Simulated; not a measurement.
# Tl4S4, Hartree-Fock: a self-consistent calculation at fixed positions

Program: an electronic-structure code (development build), plane waves with its own PAW datasets. The cell is strained, with displaced atoms. It was generated, and needn't be a real material.

## Input

Lengths are in Å, energies in eV and positions fractional. Keys for the starting density, mixing and convergence are left out.

```yaml
crystal:
  lattice:
    - [-3.857552, 3.830055, 3.445115]
    - [3.787404, -3.913167, 3.459959]
    - [3.815599, 3.871214, -3.540279]
  atoms:
    - { symbol: Tl, position: [0.740463, 0.249603, 0.501845] }
    - { symbol: Tl, position: [0.251462, 0.742653, 0.513889] }
    - { symbol: Tl, position: [0.257886, 0.256287, 0.010603] }
    - { symbol: Tl, position: [0.748181, 0.755458, 0.0056] }
    - { symbol: S, position: [0.679739, 0.169338, 0.852219] }
    - { symbol: S, position: [0.180465, 0.32949, 0.500103] }
    - { symbol: S, position: [0.30975, 0.817963, 0.135046] }
    - { symbol: S, position: [0.817816, 0.695122, 0.513832] }
kpoints:
  mp_grid: { grid: [2, 2, 2], shift: [0, 0, 0] }
magnetization:
  spin_polarized: false
scf:
  occupations: { method: fermi_dirac }
hamiltonian:
  pseudopotentials: { kind: paw }
  xc: hf
basis:
  ecutwfc: 420
```

## Result

The hybrid ran on the mesh above. Its free energy and density were then corrected to a 4×4×4 mesh, by adding the change that a PBE run showed between the two meshes.

- Free energy: -48797.4359 eV per cell, -6099.6795 eV per atom (its zero depends on the PAW datasets)
- Valence electrons: 76
- k-points at the start of the run: 8
- Spin: not polarised

Electrons near each atom are the smooth valence density's integral over a sphere (radii in Å: Tl 1.40, S 1.32). The spheres may overlap, only waves up to 11 Å⁻¹ are summed, and the values aren't ionic charges.

| Atom | Electrons |
|---|---|
| Tl 1 | 11.13 |
| Tl 2 | 11.18 |
| Tl 3 | 11.15 |
| Tl 4 | 11.15 |
| S 5 | 5.34 |
| S 6 | 5.33 |
| S 7 | 5.29 |
| S 8 | 5.28 |

Long-wave Fourier components of the smooth valence density, as its integral over the cell times exp(-iG·r), in electrons:

| h k l | d, Å | Re | Im |
|---|---|---|---|
| 1 -1 0 | 5.440 | -3.06 | 0.91 |
| 0 0 1 | 5.379 | -3.28 | 0.60 |
| 0 1 -1 | 5.203 | 1.83 | -0.05 |
| 1 0 -1 | 5.164 | 0.40 | -0.26 |
| 1 0 0 | 5.078 | -1.13 | -0.11 |
| 0 1 0 | 5.058 | -0.11 | 0.49 |
| 1 -1 1 | 3.850 | 24.5 | -1.71 |
| 1 -1 -1 | 3.801 | 24.6 | 1.57 |
| 1 1 -1 | 3.451 | -17.9 | -1.45 |
| 0 1 -2 | 3.102 | -9.24 | 0.05 |
| 1 -2 1 | 3.102 | 6.43 | 0.75 |
| 1 0 -2 | 3.081 | 7.95 | -0.02 |
| 2 -1 -1 | 3.077 | -9.47 | -0.75 |
| 2 -1 0 | 3.071 | 7.73 | 0.56 |

This state isn't known to be the ground state.
